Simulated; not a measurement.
# O3PbTi, a composed functional: a self-consistent calculation at fixed positions

Program: an electronic-structure code (development build), plane waves with its own PAW datasets. The cell is strained, with displaced atoms. It was generated, and needn't be a real material.

## Input

Lengths are in Å, energies in eV and positions fractional. Keys for the starting density, mixing and convergence are left out.

```yaml
crystal:
  lattice:
    - [3.99405905, 0.00449104, -0.02868731]
    - [0.00449104, 3.98990349, -0.01587845]
    - [-0.03038405, -0.01681759, 4.16766131]
  atoms:
    - { symbol: O, position: [0.49477739, 0.00226067, 0.60801574] }
    - { symbol: O, position: [0.00693906, 0.50471746, 0.61062607] }
    - { symbol: O, position: [0.4947944, 0.50002542, 0.13580017] }
    - { symbol: Pb, position: [0.99993228, 0.00317459, 0.0019497] }
    - { symbol: Ti, position: [0.5069655, 0.50747405, 0.52705822], spin: 1.0 }
kpoints:
  mp_grid: { grid: [3, 3, 3], shift: [0, 0, 0] }
magnetization:
  spin_polarized: true
scf:
  occupations: { method: gaussian, width: 0.0329 }
hamiltonian:
  pseudopotentials: { kind: paw }
  xc:
    exchange: pbe
    correlation: pbe
    exx: { coeff: 0.27, omega: 0.308 }
basis:
  ecutwfc: 420
```

## Result

The hybrid ran on the mesh above. Its free energy and density were then corrected to a 5×5×4 mesh, by adding the change that a PBE run showed between the two meshes.

- Free energy: -16114.7325 eV per cell, -3222.9465 eV per atom (its zero depends on the PAW datasets)
- Valence electrons: 44
- k-points at the start of the run: 14
- Spin: collinear, with every site's spin moment under 0.01 μB

Electrons near each atom are the smooth valence density's integral over a sphere (radii in Å: O 0.95, Pb 1.40, Ti 1.40). The spheres may overlap, only waves up to 11 Å⁻¹ are summed, and the values aren't ionic charges.

| Atom | Electrons |
|---|---|
| O 1 | 5.71 |
| O 2 | 5.71 |
| O 3 | 5.83 |
| Pb 4 | 11.75 |
| Ti 5 | 12.23 |

Long-wave Fourier components of the smooth valence density, as the integral over the cell of the density times exp(-iG·r), in electrons:

| h k l | d, Å | Re | Im |
|---|---|---|---|
| 0 0 1 | 4.167 | -3.73 | 4.04 |
| 1 0 0 | 3.994 | -4.30 | -0.19 |
| 0 1 0 | 3.990 | -4.30 | 0.30 |
| 1 0 -1 | 2.904 | 11.1 | -2.26 |
| 0 1 -1 | 2.893 | 11.2 | -2.54 |
| 0 1 1 | 2.870 | 10.9 | 1.50 |
| 1 0 1 | 2.863 | 11.1 | 1.99 |
| 1 1 0 | 2.826 | 9.37 | -0.38 |
| 1 -1 0 | 2.820 | 9.38 | 0.17 |
| 1 1 -1 | 2.356 | 8.08 | 7.03 |
| 1 -1 -1 | 2.340 | 7.87 | 6.92 |
| 1 -1 1 | 2.330 | 8.15 | -6.34 |
| 1 1 1 | 2.322 | 8.01 | -6.25 |
| 0 0 2 | 2.084 | 10.1 | -11.3 |

This state isn't known to be the ground state. A hybrid can settle in a wrong state on a partly filled d or f shell, so these values are doubtful.
